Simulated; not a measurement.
# NaCl, r2SCAN: a self-consistent calculation at fixed positions

Program: an electronic-structure code (development build), plane waves with its own PAW datasets. The cell matches entry 9000629 of the Crystallography Open Database, at 0.992 times its volume per atom.

## Input

Lengths are in Å, energies in eV and positions fractional. Keys for the starting density, mixing and convergence are left out.

```yaml
crystal:
  lattice:
    - [0.0, 2.71953076, 2.71953076]
    - [2.71953076, 0.0, 2.71953076]
    - [2.71953076, 2.71953076, 0.0]
  atoms:
    - { symbol: Na, position: [0.0, 0.0, 0.0] }
    - { symbol: Cl, position: [0.5, 0.5, 0.5] }
kpoints:
  mp_grid: { grid: [6, 6, 6], shift: [0.0, 0.0, 0.0] }
magnetization:
  spin_polarized: false
scf:
  occupations: { method: fermi_dirac }
  lower_state_search: "off"
hamiltonian:
  pseudopotentials: { kind: paw }
  xc: r2scan
basis:
  ecutwfc: 500
```

## Result

- Free energy: -2576.2929 eV per cell, -1288.1465 eV per atom (its zero depends on the PAW datasets)
- Energy extrapolated to zero smearing: -2576.2929 eV per cell
- Valence electrons: 16
- k-points at the start of the run: 16
- Spin: not polarised

Electrons near each atom are the smooth valence density's integral over a sphere (radii in Å: Na 1.40, Cl 1.28). The spheres may overlap, only waves up to 11 Å⁻¹ are summed, and the values aren't ionic charges.

| Atom | Electrons |
|---|---|
| Na 1 | 8.34 |
| Cl 2 | 6.30 |

Long-wave Fourier components of the smooth valence density, as its integral over the cell times exp(-iG·r), in electrons:

| h k l | d, Å | Re | Im |
|---|---|---|---|
| 0 0 1 | 3.140 | 2.98 | 0.00 |
| 0 1 0 | 3.140 | 2.98 | 0.00 |
| 1 0 0 | 3.140 | 2.98 | 0.00 |
| 1 1 1 | 3.140 | 2.98 | 0.00 |
| 0 1 1 | 2.720 | 9.43 | 0.00 |
| 1 0 1 | 2.720 | 9.43 | 0.00 |
| 1 1 0 | 2.720 | 9.43 | 0.00 |
| 0 1 -1 | 1.923 | 6.35 | 0.00 |
| 1 0 -1 | 1.923 | 6.35 | 0.00 |
| 1 1 2 | 1.923 | 6.35 | 0.00 |
| 1 2 1 | 1.923 | 6.35 | 0.00 |
| 1 -1 0 | 1.923 | 6.35 | 0.00 |
| 2 1 1 | 1.923 | 6.35 | 0.00 |
| 0 1 2 | 1.640 | 3.97 | 0.00 |

This state isn't known to be the ground state.
